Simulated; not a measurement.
# Ce2Si2O8, PBE: a self-consistent calculation at fixed positions

Program: an electronic-structure code (development build), plane waves with its own PAW datasets. The cell is a slab in vacuum. It was generated, and needn't be a real material.

## Input

Lengths are in Å, energies in eV and positions fractional. Keys for the starting density, mixing and convergence are left out.

```yaml
crystal:
  lattice:
    - [5.869441, 0.0, 0.0]
    - [-0.874658, 14.263879, 0.0]
    - [0.0, 0.0, 18.42135049]
  atoms:
    - { symbol: Ce, position: [0.042186, 0.252929, 0.49037414] }
    - { symbol: Ce, position: [0.823027, 0.003321, 0.49122262] }
    - { symbol: Si, position: [0.55032, 0.733262, 0.4940976] }
    - { symbol: Si, position: [0.299335, 0.489181, 0.49280101] }
    - { symbol: O, position: [0.099471, 0.874967, 0.50520406] }
    - { symbol: O, position: [0.589206, 0.870984, 0.47268849] }
    - { symbol: O, position: [0.062865, 0.556103, 0.5141131] }
    - { symbol: O, position: [0.069119, 0.095796, 0.53857889] }
    - { symbol: O, position: [0.725743, 0.352157, 0.48602472] }
    - { symbol: O, position: [0.521063, 0.508734, 0.53648926] }
    - { symbol: O, position: [0.735518, 0.686428, 0.46142111] }
    - { symbol: O, position: [0.25896, 0.374847, 0.50883436] }
kpoints:
  mp_grid: { grid: [3, 2, 1], shift: [0.5, 0.5, 0.0] }
magnetization:
  spin_polarized: false
scf:
  occupations: { method: fermi_dirac }
  lower_state_search: "off"
hamiltonian:
  pseudopotentials: { kind: paw }
  xc: pbe
efield:
  axis: 3
  dipole_correction: true
  amplitude: -0.131
basis:
  ecutwfc: 420
```

## Result

- Free energy: -18952.5691 eV per cell, -1579.3808 eV per atom (its zero depends on the PAW datasets)
- Energy extrapolated to zero smearing: -18952.2531 eV per cell
- Valence electrons: 80
- k-points at the start of the run: 3
- Spin: not polarised

Electrons near each atom are the smooth valence density's integral over a sphere (radii in Å: Ce 1.40, Si 1.40, O 0.95). The spheres may overlap, only waves up to 11 Å⁻¹ are summed, and the values aren't ionic charges.

| Atom | Electrons |
|---|---|
| Ce 1 | 9.37 |
| Ce 2 | 9.42 |
| Si 3 | 4.78 |
| Si 4 | 5.69 |
| O 5 | 5.26 |
| O 6 | 5.48 |
| O 7 | 5.41 |
| O 8 | 5.59 |
| O 9 | 5.32 |
| O 10 | 5.64 |
| O 11 | 5.75 |
| O 12 | 5.75 |

Long-wave Fourier components of the smooth valence density, as its integral over the cell times exp(-iG·r), in electrons:

| h k l | d, Å | Re | Im |
|---|---|---|---|
| 0 0 1 | 18.421 | -78.0 | -0.55 |
| 0 1 0 | 14.264 | -1.84 | -3.57 |
| 0 1 1 | 11.278 | 3.72 | 2.60 |
| 0 1 -1 | 11.278 | -0.08 | 4.58 |
| 0 0 2 | 9.211 | 72.4 | 1.01 |
| 0 1 2 | 7.738 | -5.34 | -1.72 |
| 0 1 -2 | 7.738 | 1.79 | -5.58 |
| 0 2 0 | 7.132 | 6.36 | 9.09 |
| 0 2 1 | 6.651 | -4.34 | -5.67 |
| 0 2 -1 | 6.651 | -8.07 | -12.7 |
| 0 0 3 | 6.141 | -63.9 | -1.31 |
| 1 0 0 | 5.858 | 12.1 | 5.54 |
| 0 1 3 | 5.640 | 6.50 | 0.97 |
| 0 1 -3 | 5.640 | -3.11 | 6.46 |

This state isn't known to be the ground state.
